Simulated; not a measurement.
# Cs2SnAgCl6, PBE: a self-consistent calculation at fixed positions

Program: an electronic-structure code (development build), plane waves with its own PAW datasets. The cell is a known structure type with other elements put in, at an estimated volume. It was generated, and needn't be a real material.

## Input

Lengths are in Å, energies in eV and positions fractional. Keys for the starting density, mixing and convergence are left out.

```yaml
crystal:
  lattice:
    - [0.0, 5.39943, 5.39943]
    - [5.39943, 0.0, 5.39943]
    - [5.39943, 5.39943, 0.0]
  atoms:
    - { symbol: Cs, position: [0.25, 0.25, 0.25] }
    - { symbol: Cs, position: [0.75, 0.75, 0.75] }
    - { symbol: Sn, position: [0.0, 0.0, 0.0] }
    - { symbol: Ag, position: [0.5, 0.5, 0.5] }
    - { symbol: Cl, position: [0.75373, 0.24627, 0.24627] }
    - { symbol: Cl, position: [0.24627, 0.75373, 0.24627] }
    - { symbol: Cl, position: [0.24627, 0.75373, 0.75373] }
    - { symbol: Cl, position: [0.75373, 0.24627, 0.75373] }
    - { symbol: Cl, position: [0.24627, 0.24627, 0.75373] }
    - { symbol: Cl, position: [0.75373, 0.75373, 0.24627] }
kpoints:
  mp_grid: { grid: [3, 3, 3], shift: [0.0, 0.0, 0.0] }
magnetization:
  spin_polarized: false
scf:
  occupations: { method: fermi_dirac }
  lower_state_search: "off"
hamiltonian:
  pseudopotentials: { kind: paw }
  xc: pbe
basis:
  ecutwfc: 420
```

## Result

- Free energy: -31446.6840 eV per cell, -3144.6684 eV per atom (its zero depends on the PAW datasets)
- Energy extrapolated to zero smearing: -31446.6576 eV per cell
- Valence electrons: 93
- k-points at the start of the run: 4
- Spin: not polarised

Electrons near each atom are the smooth valence density's integral over a sphere (radii in Å: Cs 1.40, Sn 1.40, Ag 1.40, Cl 1.28). The spheres may overlap, only waves up to 11 Å⁻¹ are summed, and the values aren't ionic charges.

| Atom | Electrons |
|---|---|
| Cs 1 | 6.68 |
| Cs 2 | 6.68 |
| Sn 3 | 12.00 |
| Ag 4 | 17.82 |
| Cl 5 | 6.19 |
| Cl 6 | 6.19 |
| Cl 7 | 6.19 |
| Cl 8 | 6.19 |
| Cl 9 | 6.19 |
| Cl 10 | 6.19 |

Long-wave Fourier components of the smooth valence density, as its integral over the cell times exp(-iG·r), in electrons:

| h k l | d, Å | Re | Im |
|---|---|---|---|
| 0 0 1 | 6.235 | -4.33 | 0.00 |
| 0 1 0 | 6.235 | -4.33 | 0.00 |
| 1 0 0 | 6.235 | -4.33 | 0.00 |
| 1 1 1 | 6.235 | -4.33 | 0.00 |
| 0 1 1 | 5.399 | 27.0 | 0.00 |
| 1 0 1 | 5.399 | 27.0 | 0.00 |
| 1 1 0 | 5.399 | 27.0 | 0.00 |
| 0 1 -1 | 3.818 | 23.6 | 0.00 |
| 1 0 -1 | 3.818 | 23.6 | 0.00 |
| 1 1 2 | 3.818 | 23.6 | 0.00 |
| 1 2 1 | 3.818 | 23.6 | 0.00 |
| 1 -1 0 | 3.818 | 23.6 | 0.00 |
| 2 1 1 | 3.818 | 23.6 | 0.00 |
| 0 1 2 | 3.256 | -4.93 | 0.00 |

This state isn't known to be the ground state.
